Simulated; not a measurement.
# BBr2N, PBEsol with spin-orbit coupling: a self-consistent calculation at fixed positions

Program: an electronic-structure code (development build), plane waves with its own PAW datasets. The cell is a known structure type with other elements put in, at an estimated volume. It was generated, and needn't be a real material.

## Input

Lengths are in Å, energies in eV and positions fractional. Keys for the starting density, mixing and convergence are left out.

```yaml
crystal:
  lattice:
    - [3.603275, 0.0, 0.0]
    - [0.0, 3.566786, 0.0]
    - [0.0, 0.0, 5.112859]
  atoms:
    - { symbol: B, position: [0.5, 0.0, 0.124] }
    - { symbol: Br, position: [0.0, 0.0, 0.866] }
    - { symbol: Br, position: [0.0, 0.5, 0.631] }
    - { symbol: "N", position: [0.5, 0.5, 0.38] }
kpoints:
  mp_grid: { grid: [5, 5, 4], shift: [0.0, 0.0, 0.0] }
magnetization:
  noncollinear: true
  spin_orbit: true
scf:
  occupations: { method: fermi_dirac, width: 0.0538 }
hamiltonian:
  pseudopotentials: { kind: paw_fr }
  xc: pbesol
basis:
  ecutwfc: 420
```

## Result

- Free energy: -5992.4444 eV per cell, -1498.1111 eV per atom (its zero depends on the PAW datasets)
- Energy extrapolated to zero smearing: -5992.4314 eV per cell
- Valence electrons: 22
- k-points at the start of the run: 27
- Spin: spinor wavefunctions, with every site's spin moment under 0.01 μB

Electrons near each atom are the smooth valence density's integral over a sphere (radii in Å: B 1.15, Br 1.40, N 1.02). The spheres may overlap, only waves up to 11 Å⁻¹ are summed, and the values aren't ionic charges.

| Atom | Electrons |
|---|---|
| B 1 | 2.24 |
| Br 2 | 6.73 |
| Br 3 | 6.69 |
| N 4 | 4.41 |

Long-wave Fourier components of the smooth valence density, as its integral over the cell times exp(-iG·r), in electrons:

| h k l | d, Å | Re | Im |
|---|---|---|---|
| 0 0 1 | 5.113 | -1.70 | 2.83 |
| 1 0 0 | 3.603 | 1.89 | 0.00 |
| 0 1 0 | 3.567 | -2.25 | 0.00 |
| 1 0 1 | 2.945 | 1.48 | 6.98 |
| 1 0 -1 | 2.945 | 1.48 | -6.98 |
| 0 1 1 | 2.925 | 6.62 | 1.42 |
| 0 1 -1 | 2.925 | 6.62 | -1.42 |
| 0 0 2 | 2.556 | -0.16 | 1.88 |
| 1 1 0 | 2.535 | 1.93 | 0.00 |
| 1 -1 0 | 2.535 | 1.93 | 0.00 |
| 1 1 1 | 2.271 | -0.41 | -1.19 |
| 1 1 -1 | 2.271 | -0.41 | 1.19 |
| 1 -1 1 | 2.271 | -0.41 | -1.19 |
| 1 -1 -1 | 2.271 | -0.41 | 1.19 |

This state isn't known to be the ground state.
